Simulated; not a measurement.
# Sn4Cu4La2, r2SCAN: a self-consistent calculation at fixed positions

Program: an electronic-structure code (development build), plane waves with its own PAW datasets. The cell is strained, with displaced atoms. It was generated, and needn't be a real material.

## Input

Lengths are in Å, energies in eV and positions fractional. Keys for the starting density, mixing and convergence are left out.

```yaml
crystal:
  lattice:
    - [4.589176, 0.002976, 0.009498]
    - [0.002976, 4.601605, 0.00106]
    - [0.022359, 0.002496, 10.811627]
  atoms:
    - { symbol: Sn, position: [0.039663, 0.531471, 0.845005] }
    - { symbol: Sn, position: [0.491583, 0.000799, 0.132084] }
    - { symbol: Cu, position: [0.001216, 0.492564, 0.6048] }
    - { symbol: Cu, position: [0.461931, 0.015083, 0.377605] }
    - { symbol: La, position: [0.973765, 0.504386, 0.235799] }
    - { symbol: La, position: [0.485166, 0.928657, 0.723842] }
    - { symbol: Sn, position: [0.965091, 0.975155, 0.502343] }
    - { symbol: Sn, position: [0.464108, 0.464045, 0.470074] }
    - { symbol: Cu, position: [0.0244, 0.024282, 0.995052] }
    - { symbol: Cu, position: [0.475757, 0.451651, 0.999345] }
kpoints:
  mp_grid: { grid: [4, 4, 2], shift: [0.0, 0.0, 0.5] }
magnetization:
  spin_polarized: false
scf:
  occupations: { method: fermi_dirac, width: 0.0235 }
  lower_state_search: "off"
hamiltonian:
  pseudopotentials: { kind: paw }
  xc: r2scan
basis:
  ecutwfc: 500
```

## Result

- Free energy: -63212.3957 eV per cell, -6321.2396 eV per atom (its zero depends on the PAW datasets)
- Energy extrapolated to zero smearing: -63212.3911 eV per cell
- Valence electrons: 154
- k-points at the start of the run: 16
- Spin: not polarised

Electrons near each atom are the smooth valence density's integral over a sphere (radii in Å: Sn 1.40, Cu 1.40, La 1.40). The spheres may overlap, only waves up to 11 Å⁻¹ are summed, and the values aren't ionic charges.

| Atom | Electrons |
|---|---|
| Sn 1 | 12.35 |
| Sn 2 | 12.40 |
| Cu 3 | 18.71 |
| Cu 4 | 18.79 |
| La 5 | 8.10 |
| La 6 | 8.17 |
| Sn 7 | 12.42 |
| Sn 8 | 12.45 |
| Cu 9 | 18.34 |
| Cu 10 | 18.38 |

Long-wave Fourier components of the smooth valence density, as its integral over the cell times exp(-iG·r), in electrons:

| h k l | d, Å | Re | Im |
|---|---|---|---|
| 0 0 1 | 10.812 | -1.53 | -2.09 |
| 0 0 2 | 5.406 | 41.8 | 1.04 |
| 0 1 0 | 4.602 | 0.21 | -5.48 |
| 1 0 0 | 4.589 | 0.09 | -12.1 |
| 0 1 1 | 4.235 | -3.97 | -27.8 |
| 0 1 -1 | 4.233 | 6.51 | 19.1 |
| 1 0 1 | 4.231 | -1.19 | 23.8 |
| 1 0 -1 | 4.218 | -1.80 | -31.2 |
| 0 0 3 | 3.604 | 15.2 | -3.37 |
| 1 0 2 | 3.506 | 7.59 | -18.9 |
| 0 1 2 | 3.505 | 1.79 | -1.05 |
| 0 1 -2 | 3.503 | 0.28 | -20.2 |
| 1 0 -2 | 3.491 | -4.80 | 10.4 |
| 1 1 0 | 3.252 | -10.8 | 6.86 |

This state isn't known to be the ground state.
